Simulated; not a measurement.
# CdCl2, r2SCAN0: a self-consistent calculation at fixed positions

Program: an electronic-structure code (development build), plane waves with its own PAW datasets. The cell is a known structure type with other elements put in, at an estimated volume. It was generated, and needn't be a real material.

## Input

Lengths are in Å, energies in eV and positions fractional. Keys for the starting density, mixing and convergence are left out.

```yaml
crystal:
  lattice:
    - [1.92622, 3.336311, 0.0]
    - [-1.92622, 3.336311, 0.0]
    - [0.0, -2.224204, 6.069623]
  atoms:
    - { symbol: Cd, position: [0.0, 0.0, 0.0] }
    - { symbol: Cl, position: [0.25, 0.25, 0.75] }
    - { symbol: Cl, position: [0.75, 0.75, 0.25] }
kpoints:
  mp_grid: { grid: [3, 3, 2], shift: [0, 0, 0] }
magnetization:
  spin_polarized: false
scf:
  occupations: { method: fermi_dirac }
hamiltonian:
  pseudopotentials: { kind: paw }
  xc: r2scan0
basis:
  ecutwfc: 500
```

## Result

The hybrid ran on the mesh above. Its free energy and density were then corrected to a 6×6×3 mesh, by adding the change that an r2SCAN run showed between the two meshes.

- Free energy: -10438.7328 eV per cell, -3479.5776 eV per atom (its zero depends on the PAW datasets)
- Valence electrons: 34
- k-points at the start of the run: 8
- Spin: not polarised

Electrons near each atom are the smooth valence density's integral over a sphere (radii in Å: Cd 1.40, Cl 1.28). The spheres may overlap, only waves up to 11 Å⁻¹ are summed, and the values aren't ionic charges.

| Atom | Electrons |
|---|---|
| Cd 1 | 18.48 |
| Cl 2 | 6.21 |
| Cl 3 | 6.21 |

Long-wave Fourier components of the smooth valence density, as its integral over the cell times exp(-iG·r), in electrons:

| h k l | d, Å | Re | Im |
|---|---|---|---|
| 0 0 1 | 6.070 | 17.7 | 0.00 |
| 1 1 -1 | 3.282 | 14.1 | 0.00 |
| 0 1 0 | 3.282 | 14.1 | 0.00 |
| 1 0 0 | 3.282 | 14.1 | 0.00 |
| 1 1 0 | 3.133 | 6.34 | 0.00 |
| 0 1 -1 | 3.133 | 6.34 | 0.00 |
| 1 0 -1 | 3.133 | 6.34 | 0.00 |
| 0 0 2 | 3.035 | 6.45 | 0.00 |
| 0 1 1 | 2.691 | 18.4 | 0.00 |
| 1 0 1 | 2.691 | 18.4 | 0.00 |
| 1 1 -2 | 2.691 | 18.4 | 0.00 |
| 0 1 -2 | 2.460 | 11.5 | 0.00 |
| 1 0 -2 | 2.460 | 11.5 | 0.00 |
| 1 1 1 | 2.460 | 11.5 | 0.00 |

This state isn't known to be the ground state.
